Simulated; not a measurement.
# Sm2P4Ti2, PBE: a self-consistent calculation at fixed positions

Program: an electronic-structure code (development build), plane waves with its own PAW datasets. The cell is a known structure type with other elements put in, then strained and with its atoms displaced. It was generated, and needn't be a real material.

## Input

Lengths are in Å, energies in eV and positions fractional. Keys for the starting density, mixing and convergence are left out.

```yaml
crystal:
  lattice:
    - [0.006309, 3.927471, 0.012266]
    - [3.921929, 0.006309, -0.072441]
    - [2.147448, 1.935848, -10.050786]
  atoms:
    - { symbol: Sm, position: [0.081825, 0.118103, 0.770794] }
    - { symbol: Sm, position: [0.912299, 0.90345, 0.221766] }
    - { symbol: P, position: [0.359068, 0.362663, 0.319001] }
    - { symbol: P, position: [0.643396, 0.625962, 0.688419] }
    - { symbol: Ti, position: [0.727059, 0.239916, 0.518139] }
    - { symbol: Ti, position: [0.278085, 0.730135, 0.496392] }
    - { symbol: P, position: [0.507513, 0.013085, 0.991185] }
    - { symbol: P, position: [0.034468, 0.508899, 0.012425] }
kpoints:
  mp_grid: { grid: [5, 5, 2], shift: [0.0, 0.0, 0.0] }
magnetization:
  spin_polarized: false
scf:
  occupations: { method: fermi_dirac }
  lower_state_search: "off"
hamiltonian:
  pseudopotentials: { kind: paw }
  xc: pbe
basis:
  ecutwfc: 420
```

## Result

- Free energy: -24509.7706 eV per cell, -3063.7213 eV per atom (its zero depends on the PAW datasets)
- Energy extrapolated to zero smearing: -24509.0357 eV per cell
- Valence electrons: 76
- k-points at the start of the run: 26
- Spin: not polarised

Electrons near each atom are the smooth valence density's integral over a sphere (radii in Å: Sm 1.40, P 1.39, Ti 1.40). The spheres may overlap, only waves up to 11 Å⁻¹ are summed, and the values aren't ionic charges.

| Atom | Electrons |
|---|---|
| Sm 1 | 13.79 |
| Sm 2 | 13.76 |
| P 3 | 4.59 |
| P 4 | 4.68 |
| Ti 5 | 10.98 |
| Ti 6 | 10.96 |
| P 7 | 4.30 |
| P 8 | 4.31 |

Long-wave Fourier components of the smooth valence density, as its integral over the cell times exp(-iG·r), in electrons:

| h k l | d, Å | Re | Im |
|---|---|---|---|
| 0 0 1 | 10.015 | -12.6 | 1.13 |
| 0 0 2 | 5.008 | -2.20 | -2.83 |
| 0 1 1 | 3.874 | 15.3 | -0.34 |
| 1 0 0 | 3.859 | 12.1 | -0.02 |
| 1 0 1 | 3.849 | 12.4 | -0.24 |
| 0 1 0 | 3.821 | 12.2 | -1.40 |
| 0 1 2 | 3.436 | -8.91 | 0.74 |
| 1 0 -1 | 3.395 | 0.90 | 0.15 |
| 1 0 2 | 3.376 | -8.91 | -2.00 |
| 0 0 3 | 3.338 | -15.6 | 1.10 |
| 0 1 -1 | 3.327 | -5.89 | 0.69 |
| 0 1 3 | 2.855 | -12.8 | 0.43 |
| 1 0 -2 | 2.813 | -20.2 | 0.28 |
| 1 0 3 | 2.796 | -15.1 | -1.84 |

This state isn't known to be the ground state.
